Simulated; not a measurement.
# Rb4Mn2Na2O8, a composed functional: a self-consistent calculation at fixed positions

Program: an electronic-structure code (development build), plane waves with its own PAW datasets. The cell is strained, with displaced atoms. It was generated, and needn't be a real material.

## Input

Lengths are in Å, energies in eV and positions fractional. Keys for the starting density, mixing and convergence are left out.

```yaml
crystal:
  lattice:
    - [5.899709, 0.012309, 0.009852]
    - [0.012464, 5.972096, -0.004887]
    - [-0.294301, -0.007131, 7.968886]
  atoms:
    - { symbol: Rb, position: [0.299527, 0.251404, 0.500984] }
    - { symbol: Rb, position: [0.705925, 0.750402, 0.491875] }
    - { symbol: Rb, position: [0.847029, 0.253191, 0.815249] }
    - { symbol: Rb, position: [0.136503, 0.756227, 0.180726] }
    - { symbol: Mn, position: [0.783721, 0.24376, 0.251932] }
    - { symbol: Mn, position: [0.213998, 0.747283, 0.735907] }
    - { symbol: Na, position: [0.357976, 0.243274, 0.030207] }
    - { symbol: Na, position: [0.632218, 0.752631, 0.968042] }
    - { symbol: O, position: [0.786009, 0.267157, 0.464699] }
    - { symbol: O, position: [0.205779, 0.751776, 0.534072] }
    - { symbol: O, position: [0.042585, 0.258651, 0.183934] }
    - { symbol: O, position: [0.954936, 0.750772, 0.821014] }
    - { symbol: O, position: [0.62305, 0.017628, 0.164864] }
    - { symbol: O, position: [0.350662, 0.528394, 0.823282] }
    - { symbol: O, position: [0.367937, 0.969489, 0.810242] }
    - { symbol: O, position: [0.627308, 0.474196, 0.184687] }
kpoints:
  mp_grid: { grid: [3, 3, 3], shift: [0.0, 0.5, 0.5] }
magnetization:
  spin_polarized: false
scf:
  occupations: { method: fermi_dirac, width: 0.0149 }
  lower_state_search: "off"
hamiltonian:
  pseudopotentials: { kind: paw }
  xc:
    exchange: { pbe: { weight: 1.0, kappa: 1.259, mu: 0.1227 } }
    correlation: { pbe: { weight: 1.0, beta: 0.0466 } }
basis:
  ecutwfc: 420
```

## Result

- Free energy: -28059.0029 eV per cell, -1753.6877 eV per atom (its zero depends on the PAW datasets)
- Energy extrapolated to zero smearing: -28058.9917 eV per cell
- Valence electrons: 132
- k-points at the start of the run: 14
- Spin: not polarised

Electrons near each atom are the smooth valence density's integral over a sphere (radii in Å: Rb 1.40, Mn 1.40, Na 1.40, O 0.95). The spheres may overlap, only waves up to 11 Å⁻¹ are summed, and the values aren't ionic charges.

| Atom | Electrons |
|---|---|
| Rb 1 | 7.48 |
| Rb 2 | 7.48 |
| Rb 3 | 7.47 |
| Rb 4 | 7.47 |
| Mn 5 | 17.13 |
| Mn 6 | 17.71 |
| Na 7 | 8.45 |
| Na 8 | 8.48 |
| O 9 | 5.64 |
| O 10 | 5.73 |
| O 11 | 5.71 |
| O 12 | 5.66 |
| O 13 | 5.61 |
| O 14 | 5.67 |
| O 15 | 5.65 |
| O 16 | 5.62 |

Long-wave Fourier components of the smooth valence density, as its integral over the cell times exp(-iG·r), in electrons:

| h k l | d, Å | Re | Im |
|---|---|---|---|
| 0 0 1 | 7.969 | 9.48 | -0.09 |
| 0 1 0 | 5.972 | 0.07 | 0.58 |
| 1 0 0 | 5.896 | -1.72 | -0.26 |
| 1 0 -1 | 4.822 | -35.6 | 0.45 |
| 0 1 -1 | 4.783 | 32.8 | -0.31 |
| 0 1 1 | 4.775 | -30.4 | -0.67 |
| 1 0 1 | 4.662 | 19.6 | 0.90 |
| 1 1 0 | 4.204 | 18.8 | 0.60 |
| 1 -1 0 | 4.187 | -20.9 | -0.44 |
| 0 0 2 | 3.985 | -16.2 | -1.69 |
| 1 1 -1 | 3.760 | -3.47 | 0.23 |
| 1 -1 -1 | 3.744 | 2.98 | 3.08 |
| 1 1 1 | 3.679 | -13.9 | 0.72 |
| 1 -1 1 | 3.671 | 11.9 | 0.28 |

This state isn't known to be the ground state.
